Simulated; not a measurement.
# Cr2Se2, LDA +U: a self-consistent calculation at fixed positions

Program: an electronic-structure code (development build), plane waves with its own PAW datasets. The cell is a known structure type with other elements put in, at an estimated volume. It was generated, and needn't be a real material.

## Input

Lengths are in Å, energies in eV and positions fractional. Keys for the starting density, mixing and convergence are left out.

```yaml
crystal:
  lattice:
    - [5.461588, 2.730794, 2.730794]
    - [2.730794, 5.461588, 2.730794]
    - [2.730794, 2.730794, 5.461588]
  atoms:
    - { symbol: Cr, position: [0.0, 0.0, 0.0], spin: 4.0 }
    - { symbol: Cr, position: [0.5, 0.5, 0.5], spin: 4.0 }
    - { symbol: Se, position: [0.25, 0.25, 0.25] }
    - { symbol: Se, position: [0.75, 0.75, 0.75] }
kpoints:
  mp_grid: { grid: [6, 6, 6], shift: [0.0, 0.0, 0.0] }
magnetization:
  spin_polarized: true
scf:
  occupations: { method: fermi_dirac, width: 0.0965 }
hamiltonian:
  pseudopotentials: { kind: paw }
  xc: lda
  hubbard:
    projectors: all-electron-ortho-atomic
    sites: [{ species: Cr, l: d, u_eff: 5.2 }]
basis:
  ecutwfc: 420
```

## Result

- Free energy: -17408.6275 eV per cell, -4352.1569 eV per atom (its zero depends on the PAW datasets)
- Energy extrapolated to zero smearing: -17408.6047 eV per cell
- Valence electrons: 60
- k-points at the start of the run: 32
- Spin: collinear
- Total spin moment of the cell: about 8.0 μB

Electrons near each atom are the smooth valence density's integral over a sphere (radii in Å: Cr 1.40, Se 1.40). The spheres may overlap, only waves up to 11 Å⁻¹ are summed, and the values aren't ionic charges. The spin moments are the program's own, from other spheres that don't overlap.

| Atom | Electrons | Spin moment, μB |
|---|---|---|
| Cr 1 | 12.95 | 3.93 |
| Cr 2 | 12.95 | 3.93 |
| Se 3 | 15.10 | -0.31 |
| Se 4 | 15.10 | -0.31 |

Long-wave Fourier components of the smooth valence density, as the integral over the cell of the density times exp(-iG·r), in electrons:

| h k l | d, Å | Re | Im |
|---|---|---|---|
| 1 0 1 | 3.153 | -3.11 | 0.00 |
| 0 1 1 | 3.153 | -3.11 | 0.00 |
| 1 1 0 | 3.153 | -3.11 | 0.00 |
| 2 2 2 | 3.153 | -3.11 | 0.00 |
| 1 1 2 | 2.731 | 38.1 | 0.00 |
| 1 2 1 | 2.731 | 38.1 | 0.00 |
| 2 1 1 | 2.731 | 38.1 | 0.00 |
| 0 1 -1 | 1.931 | 27.9 | 0.00 |
| 1 0 -1 | 1.931 | 27.9 | 0.00 |
| 1 -1 0 | 1.931 | 27.9 | 0.00 |
| 2 3 3 | 1.931 | 27.9 | 0.00 |
| 3 2 3 | 1.931 | 27.9 | 0.00 |
| 3 3 2 | 1.931 | 27.9 | 0.00 |
| 0 0 2 | 1.647 | -1.98 | 0.00 |

This state isn't known to be the ground state.
